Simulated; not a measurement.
# Rb2Sb2Ba, r2SCAN: a self-consistent calculation at fixed positions

Program: an electronic-structure code (development build), plane waves with its own PAW datasets. The cell is a known structure type with other elements put in, at an estimated volume. It was generated, and needn't be a real material.

## Input

Lengths are in Å, energies in eV and positions fractional. Keys for the starting density, mixing and convergence are left out.

```yaml
crystal:
  lattice:
    - [2.695001, 4.667878, 0.0]
    - [-2.695001, 4.667878, 0.0]
    - [0.0, 0.0, 9.152834]
  atoms:
    - { symbol: Rb, position: [0.3333, 0.3334, 0.6247] }
    - { symbol: Rb, position: [0.6667, 0.6666, 0.3753] }
    - { symbol: Sb, position: [0.3333, 0.3334, 0.268] }
    - { symbol: Sb, position: [0.6667, 0.6666, 0.732] }
    - { symbol: Ba, position: [0.0, 0.0, 0.0] }
kpoints:
  mp_grid: { grid: [4, 4, 2], shift: [0.0, 0.0, 0.5] }
magnetization:
  spin_polarized: false
scf:
  occupations: { method: methfessel_paxton, width: 0.0139 }
  lower_state_search: "off"
hamiltonian:
  pseudopotentials: { kind: paw }
  xc: r2scan
basis:
  ecutwfc: 500
```

## Result

- Free energy: -25519.6139 eV per cell, -5103.9228 eV per atom (its zero depends on the PAW datasets)
- Energy extrapolated to zero smearing: -25519.6138 eV per cell
- Valence electrons: 58
- k-points at the start of the run: 10
- Spin: not polarised

Electrons near each atom are the smooth valence density's integral over a sphere (radii in Å: Rb 1.40, Sb 1.40, Ba 1.40). The spheres may overlap, only waves up to 11 Å⁻¹ are summed, and the values aren't ionic charges.

| Atom | Electrons |
|---|---|
| Rb 1 | 7.54 |
| Rb 2 | 7.54 |
| Sb 3 | 13.11 |
| Sb 4 | 13.11 |
| Ba 5 | 7.26 |

Long-wave Fourier components of the smooth valence density, as its integral over the cell times exp(-iG·r), in electrons:

| h k l | d, Å | Re | Im |
|---|---|---|---|
| 0 0 1 | 9.153 | -6.04 | 0.00 |
| 0 1 0 | 4.668 | -12.2 | 0.00 |
| 1 0 0 | 4.668 | -12.2 | 0.00 |
| 1 1 0 | 4.668 | -12.2 | 0.00 |
| 0 0 2 | 4.576 | -17.1 | 0.00 |
| 0 1 1 | 4.158 | -1.66 | 0.00 |
| 0 1 -1 | 4.158 | 22.9 | 0.00 |
| 1 0 1 | 4.158 | -1.67 | 0.00 |
| 1 0 -1 | 4.158 | 22.9 | 0.00 |
| 1 1 1 | 4.158 | 22.9 | 0.00 |
| 1 1 -1 | 4.158 | -1.67 | 0.00 |
| 0 1 2 | 3.268 | 8.77 | 0.00 |
| 0 1 -2 | 3.268 | 17.4 | 0.00 |
| 1 0 2 | 3.268 | 8.76 | 0.00 |

This state isn't known to be the ground state.
